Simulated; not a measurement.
# RuSr2H6, r2SCAN: a self-consistent calculation at fixed positions

Program: an electronic-structure code (development build), plane waves with its own PAW datasets. The cell is disordered. It was generated, and needn't be a real material.

## Input

Lengths are in Å, energies in eV and positions fractional. Keys for the starting density, mixing and convergence are left out.

```yaml
crystal:
  lattice:
    - [5.028125, 0.256225, 0.479208]
    - [0.591628, 4.929659, 0.11664]
    - [0.2093, -0.021003, 4.75684]
  atoms:
    - { symbol: Ru, position: [0.178378, 0.995042, 0.797152] }
    - { symbol: Sr, position: [0.605801, 0.117942, 0.176638] }
    - { symbol: Sr, position: [0.960606, 0.542256, 0.487755] }
    - { symbol: H, position: [0.472485, 0.643388, 0.718306] }
    - { symbol: H, position: [0.7914, 0.985303, 0.6968] }
    - { symbol: H, position: [0.144058, 0.363801, 0.022633] }
    - { symbol: H, position: [0.74234, 0.554608, 0.060645] }
    - { symbol: H, position: [0.399702, 0.732782, 0.063516] }
    - { symbol: H, position: [0.43855, 0.77008, 0.475345] }
kpoints:
  mp_grid: { grid: [4, 4, 4], shift: [0.0, 0.0, 0.0] }
magnetization:
  spin_polarized: false
scf:
  occupations: { method: gaussian, width: 0.1345 }
  lower_state_search: "off"
hamiltonian:
  pseudopotentials: { kind: paw }
  xc: r2scan
basis:
  ecutwfc: 500
```

## Result

- Free energy: -13094.2374 eV per cell, -1454.9153 eV per atom (its zero depends on the PAW datasets)
- Energy extrapolated to zero smearing: -13094.2274 eV per cell
- Valence electrons: 42
- k-points at the start of the run: 36
- Spin: not polarised

Electrons near each atom are the smooth valence density's integral over a sphere (radii in Å: Ru 1.40, Sr 1.40, H 0.66). The spheres may overlap, only waves up to 11 Å⁻¹ are summed, and the values aren't ionic charges.

| Atom | Electrons |
|---|---|
| Ru 1 | 14.90 |
| Sr 2 | 8.08 |
| Sr 3 | 8.06 |
| H 4 | 0.54 |
| H 5 | 0.62 |
| H 6 | 0.60 |
| H 7 | 0.63 |
| H 8 | 0.55 |
| H 9 | 0.58 |

Long-wave Fourier components of the smooth valence density, as the integral over the cell of the density times exp(-iG·r), in electrons:

| h k l | d, Å | Re | Im |
|---|---|---|---|
| 1 0 0 | 4.937 | 5.51 | -5.69 |
| 0 1 0 | 4.893 | 10.6 | -0.42 |
| 0 0 1 | 4.716 | 1.38 | 6.42 |
| 1 1 0 | 3.813 | -1.24 | -6.24 |
| 1 0 1 | 3.668 | 7.00 | 5.14 |
| 0 1 1 | 3.397 | 4.75 | 4.52 |
| 0 1 -1 | 3.394 | 11.8 | -11.2 |
| 1 -1 0 | 3.214 | -4.84 | -9.80 |
| 1 0 -1 | 3.200 | -15.7 | -9.89 |
| 1 1 1 | 3.131 | 16.8 | 4.88 |
| 1 1 -1 | 2.823 | -6.05 | -6.61 |
| 1 -1 1 | 2.772 | 9.38 | 7.31 |
| 1 -1 -1 | 2.553 | -2.99 | -8.12 |
| 2 0 0 | 2.468 | -1.23 | -7.07 |

This state isn't known to be the ground state.
